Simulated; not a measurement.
# Ni6Ce2Ge3, r2SCAN: a self-consistent calculation at fixed positions

Program: an electronic-structure code (development build), plane waves with its own PAW datasets. The cell is a known structure type with other elements put in, at an estimated volume. It was generated, and needn't be a real material.

## Input

Lengths are in Å, energies in eV and positions fractional. Keys for the starting density, mixing and convergence are left out.

```yaml
crystal:
  lattice:
    - [7.44261857, 0.0, 0.0]
    - [-3.72130878, 6.44549819, 0.0]
    - [0.0, 0.0, 3.96178976]
  atoms:
    - { symbol: Ni, position: [0.1909, 0.0, 0.0] }
    - { symbol: Ni, position: [0.8091, 0.8091, 0.0] }
    - { symbol: Ni, position: [0.0, 0.1909, 0.0] }
    - { symbol: Ce, position: [0.3333, 0.6667, 0.0] }
    - { symbol: Ce, position: [0.6667, 0.3333, 0.0] }
    - { symbol: Ge, position: [0.386, 0.0, 0.5] }
    - { symbol: Ge, position: [0.614, 0.614, 0.5] }
    - { symbol: Ge, position: [0.0, 0.386, 0.5] }
    - { symbol: Ni, position: [0.7132, 0.0, 0.5] }
    - { symbol: Ni, position: [0.2868, 0.2868, 0.5] }
    - { symbol: Ni, position: [0.0, 0.7132, 0.5] }
kpoints:
  mp_grid: { grid: [3, 3, 5], shift: [0.0, 0.0, 0.5] }
magnetization:
  spin_polarized: false
scf:
  occupations: { method: fermi_dirac }
  lower_state_search: standard
hamiltonian:
  pseudopotentials: { kind: paw }
  xc: r2scan
basis:
  ecutwfc: 500
```

## Result

- Free energy: -61163.5804 eV per cell, -5560.3255 eV per atom (its zero depends on the PAW datasets)
- Energy extrapolated to zero smearing: -61163.3304 eV per cell
- Valence electrons: 174
- k-points at the start of the run: 12
- Spin: not polarised

Electrons near each atom are the smooth valence density's integral over a sphere (radii in Å: Ni 1.38, Ce 1.40, Ge 1.40). The spheres may overlap, only waves up to 11 Å⁻¹ are summed, and the values aren't ionic charges.

| Atom | Electrons |
|---|---|
| Ni 1 | 17.63 |
| Ni 2 | 17.63 |
| Ni 3 | 17.63 |
| Ce 4 | 9.30 |
| Ce 5 | 9.30 |
| Ge 6 | 13.20 |
| Ge 7 | 13.20 |
| Ge 8 | 13.20 |
| Ni 9 | 17.53 |
| Ni 10 | 17.53 |
| Ni 11 | 17.53 |

Long-wave Fourier components of the smooth valence density, as its integral over the cell times exp(-iG·r), in electrons:

| h k l | d, Å | Re | Im |
|---|---|---|---|
| 1 0 0 | 6.446 | 22.2 | 0.00 |
| 0 1 0 | 6.446 | 22.2 | 0.00 |
| 1 -1 0 | 6.446 | 22.2 | 0.00 |
| 0 0 1 | 3.962 | -20.0 | 0.00 |
| 1 1 0 | 3.721 | -22.9 | -6.93 |
| 2 -1 0 | 3.721 | -22.9 | 6.93 |
| 1 -2 0 | 3.721 | -22.9 | -6.93 |
| 1 0 1 | 3.375 | 16.9 | 0.00 |
| 1 0 -1 | 3.375 | 16.9 | 0.00 |
| 0 1 1 | 3.375 | 16.9 | 0.00 |
| 0 1 -1 | 3.375 | 16.9 | 0.00 |
| 1 -1 1 | 3.375 | 16.9 | 0.00 |
| 1 -1 -1 | 3.375 | 16.9 | 0.00 |
| 2 0 0 | 3.223 | -9.96 | 0.00 |

This state isn't known to be the ground state.
